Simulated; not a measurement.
# NaZn4Sb3, a composed functional: a self-consistent calculation at fixed positions

Program: an electronic-structure code (development build), plane waves with its own PAW datasets. The cell is a known structure type with other elements put in, then strained and with its atoms displaced. It was generated, and needn't be a real material.

## Input

Lengths are in Å, energies in eV and positions fractional. Keys for the starting density, mixing and convergence are left out.

```yaml
crystal:
  lattice:
    - [2.127362, 3.851433, -0.008908]
    - [-2.152726, 3.866077, -0.081913]
    - [0.200242, -2.710256, 11.432836]
  atoms:
    - { symbol: Na, position: [0.516054, 0.485812, 0.50475] }
    - { symbol: Zn, position: [0.077798, 0.110133, 0.280611] }
    - { symbol: Zn, position: [0.861563, 0.953383, 0.708918] }
    - { symbol: Zn, position: [0.341979, 0.220356, 0.875349] }
    - { symbol: Zn, position: [0.672251, 0.694019, 0.094207] }
    - { symbol: Sb, position: [0.186885, 0.205951, 0.663212] }
    - { symbol: Sb, position: [0.832161, 0.713902, 0.310968] }
    - { symbol: Sb, position: [0.95721, 0.984159, 0.018668] }
kpoints:
  mp_grid: { grid: [5, 5, 2], shift: [0.0, 0.5, 0.5] }
magnetization:
  spin_polarized: false
scf:
  occupations: { method: fermi_dirac }
  lower_state_search: "off"
hamiltonian:
  pseudopotentials: { kind: paw }
  xc: { exchange: r2scan, correlation: pbesol }
basis:
  ecutwfc: 500
```

## Result

- Free energy: -34338.2515 eV per cell, -4292.2814 eV per atom (its zero depends on the PAW datasets)
- Energy extrapolated to zero smearing: -34338.2389 eV per cell
- Valence electrons: 102
- k-points at the start of the run: 25
- Spin: not polarised

Electrons near each atom are the smooth valence density's integral over a sphere (radii in Å: Na 1.40, Zn 1.40, Sb 1.40). The spheres may overlap, only waves up to 11 Å⁻¹ are summed, and the values aren't ionic charges.

| Atom | Electrons |
|---|---|
| Na 1 | 8.25 |
| Zn 2 | 11.45 |
| Zn 3 | 11.31 |
| Zn 4 | 11.13 |
| Zn 5 | 11.34 |
| Sb 6 | 13.42 |
| Sb 7 | 13.43 |
| Sb 8 | 13.26 |

Long-wave Fourier components of the smooth valence density, as its integral over the cell times exp(-iG·r), in electrons:

| h k l | d, Å | Re | Im |
|---|---|---|---|
| 0 0 1 | 11.395 | 5.44 | -0.96 |
| 0 0 2 | 5.698 | -9.75 | -6.33 |
| 1 1 -1 | 3.844 | 12.2 | 3.52 |
| 0 0 3 | 3.798 | 26.3 | 0.65 |
| 1 1 0 | 3.744 | -9.01 | -3.32 |
| 1 0 0 | 3.717 | 16.9 | 6.20 |
| 0 1 0 | 3.712 | 18.4 | -3.06 |
| 0 1 -1 | 3.696 | -9.36 | -3.51 |
| 1 0 -1 | 3.632 | -13.0 | 9.98 |
| 1 1 -2 | 3.548 | 27.5 | 7.87 |
| 1 0 1 | 3.443 | 17.7 | -2.11 |
| 0 1 1 | 3.384 | 30.9 | 11.5 |
| 0 1 -2 | 3.347 | -17.2 | 6.83 |
| 1 1 1 | 3.326 | -16.6 | 0.99 |

This state isn't known to be the ground state.
